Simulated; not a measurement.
# Al4O8H4, PBE: a self-consistent calculation at fixed positions

Program: an electronic-structure code (development build), plane waves with its own PAW datasets. The cell is strained, with displaced atoms. It was generated, and needn't be a real material.

## Input

Lengths are in Å, energies in eV and positions fractional. Keys for the starting density, mixing and convergence are left out.

```yaml
crystal:
  lattice:
    - [4.248796, 0.015163, -0.026246]
    - [0.032627, 9.116025, -0.036059]
    - [-0.017048, -0.010885, 2.785696]
  atoms:
    - { symbol: Al, position: [0.05301, 0.856508, 0.250934] }
    - { symbol: Al, position: [0.945176, 0.145808, 0.742501] }
    - { symbol: Al, position: [0.553696, 0.642524, 0.73929] }
    - { symbol: Al, position: [0.454897, 0.362327, 0.238688] }
    - { symbol: O, position: [0.706895, 0.201301, 0.246481] }
    - { symbol: O, position: [0.294033, 0.799381, 0.756288] }
    - { symbol: O, position: [0.208827, 0.292105, 0.750922] }
    - { symbol: O, position: [0.79736, 0.700616, 0.264737] }
    - { symbol: O, position: [0.183142, 0.061214, 0.232264] }
    - { symbol: O, position: [0.799256, 0.947639, 0.766985] }
    - { symbol: O, position: [0.713621, 0.437268, 0.762565] }
    - { symbol: O, position: [0.293897, 0.555863, 0.240434] }
    - { symbol: H, position: [0.387207, 0.101794, 0.241381] }
    - { symbol: H, position: [0.619112, 0.898968, 0.736092] }
    - { symbol: H, position: [0.886093, 0.400571, 0.739355] }
    - { symbol: H, position: [0.10191, 0.600906, 0.250856] }
kpoints:
  mp_grid: { grid: [4, 2, 6], shift: [0.5, 0.5, 0.0] }
magnetization:
  spin_polarized: false
scf:
  occupations: { method: fermi_dirac }
  lower_state_search: "off"
hamiltonian:
  pseudopotentials: { kind: paw }
  xc: pbe
basis:
  ecutwfc: 420
```

## Result

- Free energy: -6766.2065 eV per cell, -422.8879 eV per atom (its zero depends on the PAW datasets)
- Energy extrapolated to zero smearing: -6766.2065 eV per cell
- Valence electrons: 64
- k-points at the start of the run: 24
- Spin: not polarised

Electrons near each atom are the smooth valence density's integral over a sphere (radii in Å: Al 1.40, O 0.95, H 0.66). The spheres may overlap, only waves up to 11 Å⁻¹ are summed, and the values aren't ionic charges.

| Atom | Electrons |
|---|---|
| Al 1 | 4.42 |
| Al 2 | 4.89 |
| Al 3 | 4.29 |
| Al 4 | 4.38 |
| O 5 | 5.98 |
| O 6 | 5.97 |
| O 7 | 5.96 |
| O 8 | 5.97 |
| O 9 | 6.10 |
| O 10 | 6.13 |
| O 11 | 6.20 |
| O 12 | 6.11 |
| H 13 | 1.14 |
| H 14 | 1.31 |
| H 15 | 1.61 |
| H 16 | 1.25 |

Long-wave Fourier components of the smooth valence density, as its integral over the cell times exp(-iG·r), in electrons:

| h k l | d, Å | Re | Im |
|---|---|---|---|
| 0 1 0 | 9.116 | 0.23 | -0.65 |
| 0 2 0 | 4.558 | -2.39 | -0.46 |
| 1 0 0 | 4.248 | 1.21 | 0.34 |
| 1 1 0 | 3.861 | 5.17 | -0.11 |
| 1 -1 0 | 3.840 | 4.64 | 0.21 |
| 1 2 0 | 3.119 | -1.60 | -0.13 |
| 1 -2 0 | 3.097 | 2.94 | 1.10 |
| 0 3 0 | 3.038 | -0.05 | -0.11 |
| 0 0 1 | 2.785 | 1.38 | 0.05 |
| 0 1 -1 | 2.670 | 0.35 | -0.78 |
| 0 1 1 | 2.658 | 0.69 | -0.12 |
| 1 3 0 | 2.480 | 6.08 | 0.82 |
| 1 -3 0 | 2.463 | 4.61 | 1.85 |
| 0 2 -1 | 2.385 | 21.0 | 0.36 |

This state isn't known to be the ground state.
